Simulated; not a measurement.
# As2CaZn2, r2SCAN: a self-consistent calculation at fixed positions

Program: an electronic-structure code (development build), plane waves with its own PAW datasets. The cell matches entry 7221219 of the Crystallography Open Database, at 0.999 times its volume per atom.

## Input

Lengths are in Å, energies in eV and positions fractional. Keys for the starting density, mixing and convergence are left out.

```yaml
crystal:
  lattice:
    - [4.16020377, 0.0, 0.0]
    - [-2.08010188, 3.60284441, 0.0]
    - [0.0, 0.0, 7.00697463]
  atoms:
    - { symbol: As, position: [0.3333, 0.6667, 0.2583] }
    - { symbol: As, position: [0.6667, 0.3333, 0.7417] }
    - { symbol: Ca, position: [0.0, 0.0, 0.0] }
    - { symbol: Zn, position: [0.3333, 0.6667, 0.6303] }
    - { symbol: Zn, position: [0.6667, 0.3333, 0.3697] }
kpoints:
  mp_grid: { grid: [5, 5, 3], shift: [0.0, 0.0, 0.0] }
magnetization:
  spin_polarized: false
scf:
  occupations: { method: fermi_dirac }
  lower_state_search: "off"
hamiltonian:
  pseudopotentials: { kind: paw }
  xc: r2scan
basis:
  ecutwfc: 500
```

## Result

- Free energy: -18206.1592 eV per cell, -3641.2318 eV per atom (its zero depends on the PAW datasets)
- Energy extrapolated to zero smearing: -18206.1586 eV per cell
- Valence electrons: 64
- k-points at the start of the run: 24
- Spin: not polarised

Electrons near each atom are the smooth valence density's integral over a sphere (radii in Å: As 1.40, Ca 1.40, Zn 1.40). The spheres may overlap, only waves up to 11 Å⁻¹ are summed, and the values aren't ionic charges.

| Atom | Electrons |
|---|---|
| As 1 | 14.35 |
| As 2 | 14.35 |
| Ca 3 | 8.42 |
| Zn 4 | 11.30 |
| Zn 5 | 11.30 |

Long-wave Fourier components of the smooth valence density, as its integral over the cell times exp(-iG·r), in electrons:

| h k l | d, Å | Re | Im |
|---|---|---|---|
| 0 0 1 | 7.007 | -7.91 | 0.00 |
| 0 1 0 | 3.603 | -14.1 | 0.00 |
| 1 0 0 | 3.603 | -14.1 | 0.00 |
| 1 -1 0 | 3.603 | -14.1 | 0.00 |
| 0 0 2 | 3.503 | -17.1 | 0.00 |
| 0 1 1 | 3.204 | 19.6 | 0.00 |
| 0 1 -1 | 3.204 | 5.11 | 0.00 |
| 1 0 1 | 3.204 | 5.11 | 0.00 |
| 1 0 -1 | 3.204 | 19.6 | 0.00 |
| 1 -1 1 | 3.204 | 19.6 | 0.00 |
| 1 -1 -1 | 3.204 | 5.12 | 0.00 |
| 0 1 2 | 2.512 | 25.6 | 0.00 |
| 0 1 -2 | 2.512 | 2.53 | 0.00 |
| 1 0 2 | 2.512 | 2.53 | 0.00 |

This state isn't known to be the ground state.
